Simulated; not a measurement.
# PrCd2Si2, r2SCAN: a self-consistent calculation at fixed positions

Program: an electronic-structure code (development build), plane waves with its own PAW datasets. The cell is a known structure type with other elements put in, then strained and with its atoms displaced. It was generated, and needn't be a real material.

## Input

Lengths are in Å, energies in eV and positions fractional. Keys for the starting density, mixing and convergence are left out.

```yaml
crystal:
  lattice:
    - [-0.011095, 4.430297, 0.019096]
    - [4.458035, -0.011095, -0.012149]
    - [2.237923, 2.186885, -5.303078]
  atoms:
    - { symbol: Pr, position: [0.004091, 0.022573, 0.015085] }
    - { symbol: Cd, position: [0.768872, 0.260892, 0.509317] }
    - { symbol: Cd, position: [0.253738, 0.777128, 0.457036] }
    - { symbol: Si, position: [0.359694, 0.369068, 0.277561] }
    - { symbol: Si, position: [0.621232, 0.641043, 0.770632] }
kpoints:
  mp_grid: { grid: [5, 5, 4], shift: [0.0, 0.0, 0.5] }
magnetization:
  spin_polarized: false
scf:
  occupations: { method: fermi_dirac, width: 0.0168 }
  lower_state_search: standard
hamiltonian:
  pseudopotentials: { kind: paw }
  xc: r2scan
basis:
  ecutwfc: 500
```

## Result

- Free energy: -24761.7971 eV per cell, -4952.3594 eV per atom (its zero depends on the PAW datasets)
- Energy extrapolated to zero smearing: -24761.7865 eV per cell
- Valence electrons: 61
- k-points at the start of the run: 50
- Spin: not polarised

Electrons near each atom are the smooth valence density's integral over a sphere (radii in Å: Pr 1.40, Cd 1.40, Si 1.40). The spheres may overlap, only waves up to 11 Å⁻¹ are summed, and the values aren't ionic charges.

| Atom | Electrons |
|---|---|
| Pr 1 | 10.37 |
| Cd 2 | 19.06 |
| Cd 3 | 19.09 |
| Si 4 | 3.56 |
| Si 5 | 3.26 |

Long-wave Fourier components of the smooth valence density, as its integral over the cell times exp(-iG·r), in electrons:

| h k l | d, Å | Re | Im |
|---|---|---|---|
| 0 0 1 | 5.306 | -24.6 | -4.49 |
| 0 1 1 | 4.118 | 8.27 | -1.36 |
| 0 1 0 | 4.102 | 6.72 | -1.24 |
| 1 0 0 | 4.101 | 6.60 | -0.49 |
| 1 0 1 | 4.076 | -1.80 | -0.92 |
| 1 -1 0 | 3.150 | -19.3 | -0.43 |
| 1 1 1 | 3.135 | -19.2 | 0.48 |
| 0 1 2 | 2.778 | -1.17 | -2.67 |
| 1 0 -1 | 2.776 | 9.15 | 0.09 |
| 0 1 -1 | 2.764 | 0.92 | 1.16 |
| 1 0 2 | 2.753 | 15.1 | -0.01 |
| 1 -1 -1 | 2.721 | 29.7 | -0.42 |
| 1 1 0 | 2.701 | 29.0 | -5.51 |
| 1 -1 1 | 2.697 | 28.3 | 3.78 |

This state isn't known to be the ground state.
